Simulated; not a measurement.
# Sb4Os2, a composed functional: a self-consistent calculation at fixed positions

Program: an electronic-structure code (development build), plane waves with its own PAW datasets. The cell is a slab in vacuum. It was generated, and needn't be a real material.

## Input

Lengths are in Å, energies in eV and positions fractional. Keys for the starting density, mixing and convergence are left out.

```yaml
crystal:
  lattice:
    - [9.016513, 0.0, 0.0]
    - [0.044968, -3.195828, 0.0]
    - [0.0, 0.0, 20.28439871]
  atoms:
    - { symbol: Sb, position: [0.737184, 0.018365, 0.45004342] }
    - { symbol: Sb, position: [0.369882, 0.851279, 0.41904126] }
    - { symbol: Sb, position: [0.101871, 0.495775, 0.52062901] }
    - { symbol: Sb, position: [0.519256, 0.444858, 0.58095874] }
    - { symbol: Os, position: [0.328699, 0.000623, 0.5466917] }
    - { symbol: Os, position: [0.774356, 0.515962, 0.56640911] }
kpoints:
  mp_grid: { grid: [2, 6, 1], shift: [0.5, 0.0, 0.0] }
magnetization:
  spin_polarized: false
scf:
  occupations: { method: fermi_dirac }
  lower_state_search: "off"
hamiltonian:
  pseudopotentials: { kind: paw }
  xc: { exchange: slater, correlation: lda }
efield:
  axis: 3
  dipole_correction: true
  amplitude: 0.281
basis:
  ecutwfc: 420
```

## Result

- Free energy: -47572.9040 eV per cell, -7928.8173 eV per atom (its zero depends on the PAW datasets)
- Energy extrapolated to zero smearing: -47572.8169 eV per cell
- Valence electrons: 92
- k-points at the start of the run: 6
- Spin: not polarised

Electrons near each atom are the smooth valence density's integral over a sphere (radii in Å: Sb 1.40, Os 1.40). The spheres may overlap, only waves up to 11 Å⁻¹ are summed, and the values aren't ionic charges.

| Atom | Electrons |
|---|---|
| Sb 1 | 12.96 |
| Sb 2 | 13.00 |
| Sb 3 | 13.12 |
| Sb 4 | 13.65 |
| Os 5 | 15.13 |
| Os 6 | 14.70 |

Long-wave Fourier components of the smooth valence density, as its integral over the cell times exp(-iG·r), in electrons:

| h k l | d, Å | Re | Im |
|---|---|---|---|
| 0 0 1 | 20.284 | -84.1 | 8.25 |
| 0 0 2 | 10.142 | 62.8 | -14.9 |
| 1 0 0 | 9.016 | -18.1 | -1.31 |
| 1 0 1 | 8.239 | 12.4 | 0.14 |
| 1 0 -1 | 8.239 | 17.5 | 2.90 |
| 0 0 3 | 6.761 | -34.7 | 18.7 |
| 1 0 2 | 6.738 | -3.21 | 0.08 |
| 1 0 -2 | 6.738 | -9.78 | -4.38 |
| 1 0 3 | 5.409 | -5.41 | 0.98 |
| 1 0 -3 | 5.409 | -2.97 | 5.40 |
| 0 0 4 | 5.071 | 7.25 | -19.4 |
| 2 0 0 | 4.508 | -16.1 | 9.80 |
| 1 0 4 | 4.420 | 10.4 | -3.24 |
| 1 0 -4 | 4.420 | 17.1 | -5.85 |

This state isn't known to be the ground state.
